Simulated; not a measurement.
# Er3Ge4Cu4, r2SCAN +U: a self-consistent calculation at fixed positions

Program: an electronic-structure code (development build), plane waves with its own PAW datasets. The cell is a known structure type with other elements put in, at an estimated volume. It was generated, and needn't be a real material.

## Input

Lengths are in Å, energies in eV and positions fractional. Keys for the starting density, mixing and convergence are left out.

```yaml
crystal:
  lattice:
    - [0.0, 0.0, 4.207862]
    - [0.0, -6.65123, 0.0]
    - [6.9832, 3.325615, -2.103931]
  atoms:
    - { symbol: Er, position: [0.1309, 0.1309, 0.2618] }
    - { symbol: Er, position: [0.8691, 0.8691, 0.7382] }
    - { symbol: Er, position: [0.0, 0.5, 0.0] }
    - { symbol: Ge, position: [0.2158, 0.7158, 0.4316] }
    - { symbol: Ge, position: [0.7842, 0.2842, 0.5684] }
    - { symbol: Cu, position: [0.3294, 0.1424, 0.6588] }
    - { symbol: Cu, position: [0.6706, 0.8576, 0.3412] }
    - { symbol: Cu, position: [0.3294, 0.5164, 0.6588] }
    - { symbol: Cu, position: [0.6706, 0.4836, 0.3412] }
    - { symbol: Ge, position: [0.5, 0.807, 0.0] }
    - { symbol: Ge, position: [0.5, 0.193, 0.0] }
kpoints:
  mp_grid: { grid: [5, 3, 3], shift: [0.5, 0.0, 0.0] }
magnetization:
  spin_polarized: false
scf:
  occupations: { method: gaussian, width: 0.0924 }
hamiltonian:
  pseudopotentials: { kind: paw }
  xc: r2scan
  hubbard:
    projectors: all-electron-ortho-atomic
    sites: [{ species: Er, l: f, u_eff: 4.93 }]
basis:
  ecutwfc: 500
```

## Result

- Free energy: -80029.4251 eV per cell, -7275.4023 eV per atom (its zero depends on the PAW datasets)
- Energy extrapolated to zero smearing: -80029.4111 eV per cell
- Valence electrons: 198
- k-points at the start of the run: 23 (the crystal's symmetry wasn't imposed)
- Spin: not polarised

Electrons near each atom are the smooth valence density's integral over a sphere (radii in Å: Er 1.40, Ge 1.40, Cu 1.40). The spheres may overlap, only waves up to 11 Å⁻¹ are summed, and the values aren't ionic charges.

| Atom | Electrons |
|---|---|
| Er 1 | 20.07 |
| Er 2 | 20.07 |
| Er 3 | 20.00 |
| Ge 4 | 13.21 |
| Ge 5 | 13.21 |
| Cu 6 | 18.73 |
| Cu 7 | 18.73 |
| Cu 8 | 18.73 |
| Cu 9 | 18.73 |
| Ge 10 | 13.22 |
| Ge 11 | 13.22 |

Eigenvalues of the Hubbard occupation matrices (for one spin):

- Er 1 4f: 0.00 0.96 0.98 0.98 0.99 0.99 1.00
- Er 2 4f: 0.00 0.96 0.98 0.98 0.99 0.99 1.00
- Er 3 4f: 0.00 0.96 0.98 0.99 1.00 1.00 1.00

Long-wave Fourier components of the smooth valence density, as its integral over the cell times exp(-iG·r), in electrons:

| h k l | d, Å | Re | Im |
|---|---|---|---|
| 0 0 1 | 6.983 | -19.5 | 0.00 |
| 0 1 0 | 6.005 | -2.52 | 0.00 |
| 0 1 -1 | 6.005 | -2.52 | 0.00 |
| 1 0 0 | 4.029 | -8.44 | 0.00 |
| 1 0 -1 | 4.029 | -8.44 | 0.00 |
| 0 1 1 | 3.814 | 2.72 | 0.00 |
| 0 1 -2 | 3.814 | 2.71 | 0.00 |
| 1 1 -1 | 3.556 | 11.5 | 0.00 |
| 1 -1 0 | 3.556 | 11.5 | 0.00 |
| 0 0 2 | 3.492 | -6.39 | 0.00 |
| 0 2 -1 | 3.326 | 8.79 | 0.00 |
| 1 1 0 | 3.169 | -18.7 | 0.00 |
| 1 1 -2 | 3.169 | -18.7 | 0.00 |
| 1 -1 1 | 3.169 | -18.7 | 0.00 |

This state isn't known to be the ground state.
